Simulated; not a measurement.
# Cs4Sn2As4, r2SCAN: a self-consistent calculation at fixed positions

Program: an electronic-structure code (development build), plane waves with its own PAW datasets. The cell is a known structure type with other elements put in, at an estimated volume, with no exact symmetry. It was generated, and needn't be a real material.

## Input

Lengths are in Å, energies in eV and positions fractional. Keys for the starting density, mixing and convergence are left out.

```yaml
crystal:
  lattice:
    - [0.0001993, 0.00031277, 7.00421923]
    - [7.38152931, -3.89305753, 3.50214563]
    - [7.38292738, 3.89608553, -3.50172532]
  atoms:
    - { symbol: Cs, position: [0.327256, 0.012716, 0.692475] }
    - { symbol: Cs, position: [0.654629, 0.024391, 0.328203] }
    - { symbol: Cs, position: [0.161196, 0.690729, 0.025707] }
    - { symbol: Cs, position: [0.80444, 0.31235, 0.963066] }
    - { symbol: Sn, position: [0.241035, 0.50681, 0.503505] }
    - { symbol: Sn, position: [0.724618, 0.490895, 0.474875] }
    - { symbol: As, position: [0.319802, 0.757842, 0.401462] }
    - { symbol: As, position: [0.607347, 0.260565, 0.553817] }
    - { symbol: As, position: [0.196996, 0.420216, 0.767988] }
    - { symbol: As, position: [0.891269, 0.551321, 0.219935] }
kpoints:
  mp_grid: { grid: [4, 3, 3], shift: [0.5, 0.0, 0.0] }
magnetization:
  spin_polarized: false
scf:
  occupations: { method: fermi_dirac, width: 0.0609 }
  lower_state_search: "off"
hamiltonian:
  pseudopotentials: { kind: paw }
  xc: r2scan
basis:
  ecutwfc: 500
```

## Result

- Free energy: -54283.4330 eV per cell, -5428.3433 eV per atom (its zero depends on the PAW datasets)
- Energy extrapolated to zero smearing: -54283.4330 eV per cell
- Valence electrons: 124
- k-points at the start of the run: 18
- Spin: not polarised

Electrons near each atom are the smooth valence density's integral over a sphere (radii in Å: Cs 1.40, Sn 1.40, As 1.40). The spheres may overlap, only waves up to 11 Å⁻¹ are summed, and the values aren't ionic charges.

| Atom | Electrons |
|---|---|
| Cs 1 | 6.68 |
| Cs 2 | 6.67 |
| Cs 3 | 6.70 |
| Cs 4 | 6.69 |
| Sn 5 | 12.58 |
| Sn 6 | 12.24 |
| As 7 | 14.17 |
| As 8 | 14.29 |
| As 9 | 14.07 |
| As 10 | 14.01 |

Long-wave Fourier components of the smooth valence density, as its integral over the cell times exp(-iG·r), in electrons:

| h k l | d, Å | Re | Im |
|---|---|---|---|
| 0 1 1 | 7.382 | 36.1 | 4.96 |
| 0 0 1 | 6.891 | -36.8 | -4.08 |
| 0 1 0 | 6.888 | -41.6 | -4.00 |
| 1 1 0 | 6.328 | 3.28 | 9.59 |
| 1 0 -1 | 6.328 | 5.66 | 8.00 |
| 1 0 0 | 5.208 | -3.47 | -7.67 |
| 1 1 -1 | 5.208 | -2.28 | -2.20 |
| 1 1 1 | 4.256 | -24.6 | -5.82 |
| 1 0 -2 | 4.256 | -23.0 | 10.0 |
| 1 -1 -1 | 4.255 | 18.0 | -9.51 |
| 1 2 0 | 4.255 | 22.0 | -1.12 |
| 0 1 2 | 4.161 | -20.8 | -1.75 |
| 0 2 1 | 4.160 | -25.7 | -3.08 |
| 1 2 1 | 4.027 | 8.70 | -3.73 |

This state isn't known to be the ground state.
